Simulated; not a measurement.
# Cl2F2Ca4, a composed functional: a self-consistent calculation at fixed positions

Program: an electronic-structure code (development build), plane waves with its own PAW datasets. The cell is a known structure type with other elements put in, then strained and with its atoms displaced. It was generated, and needn't be a real material.

## Input

Lengths are in Å, energies in eV and positions fractional. Keys for the starting density, mixing and convergence are left out.

```yaml
crystal:
  lattice:
    - [1.874664, 3.0464, 0.013521]
    - [-1.671469, 2.929085, 0.014923]
    - [-0.008022, 0.093957, 21.429735]
  atoms:
    - { symbol: Cl, position: [0.331772, 0.327938, 0.749273] }
    - { symbol: Cl, position: [0.678114, 0.673752, 0.2502] }
    - { symbol: F, position: [0.013426, 0.980045, 0.000566] }
    - { symbol: F, position: [0.010992, 0.994953, 0.500732] }
    - { symbol: Ca, position: [0.323417, 0.355308, 0.084074] }
    - { symbol: Ca, position: [0.675438, 0.667609, 0.584133] }
    - { symbol: Ca, position: [0.32558, 0.339505, 0.417159] }
    - { symbol: Ca, position: [0.670828, 0.650294, 0.919058] }
kpoints:
  mp_grid: { grid: [6, 6, 1], shift: [0.5, 0.0, 0.5] }
magnetization:
  spin_polarized: false
scf:
  occupations: { method: fermi_dirac, width: 0.0778 }
  lower_state_search: "off"
hamiltonian:
  pseudopotentials: { kind: paw }
  xc: { exchange: r2scan, correlation: pbesol }
basis:
  ecutwfc: 500
```

## Result

- Free energy: -11099.9949 eV per cell, -1387.4994 eV per atom (its zero depends on the PAW datasets)
- Energy extrapolated to zero smearing: -11099.9118 eV per cell
- Valence electrons: 68
- k-points at the start of the run: 18
- Spin: not polarised

Electrons near each atom are the smooth valence density's integral over a sphere (radii in Å: Cl 1.28, F 0.96, Ca 1.40). The spheres may overlap, only waves up to 11 Å⁻¹ are summed, and the values aren't ionic charges.

| Atom | Electrons |
|---|---|
| Cl 1 | 6.05 |
| Cl 2 | 6.05 |
| F 3 | 6.71 |
| F 4 | 6.71 |
| Ca 5 | 8.37 |
| Ca 6 | 8.37 |
| Ca 7 | 8.37 |
| Ca 8 | 8.37 |

Long-wave Fourier components of the smooth valence density, as its integral over the cell times exp(-iG·r), in electrons:

| h k l | d, Å | Re | Im |
|---|---|---|---|
| 0 0 1 | 21.429 | 0.02 | -0.09 |
| 0 0 2 | 10.714 | 18.8 | -0.42 |
| 0 0 3 | 7.143 | 0.43 | 0.01 |
| 0 0 4 | 5.357 | 9.50 | 0.29 |
| 0 0 5 | 4.286 | 0.08 | 0.37 |
| 0 0 6 | 3.571 | -22.9 | 0.69 |
| 1 0 0 | 3.138 | -2.76 | -0.81 |
| 1 0 1 | 3.107 | -3.51 | -0.35 |
| 1 0 -1 | 3.103 | 3.34 | 0.15 |
| 0 0 7 | 3.061 | -0.08 | 0.47 |
| 1 0 2 | 3.015 | 9.14 | -1.07 |
| 1 0 -2 | 3.009 | 9.03 | -0.70 |
| 1 1 0 | 2.983 | -3.71 | 0.31 |
| 0 1 0 | 2.959 | -4.65 | 1.09 |

This state isn't known to be the ground state.
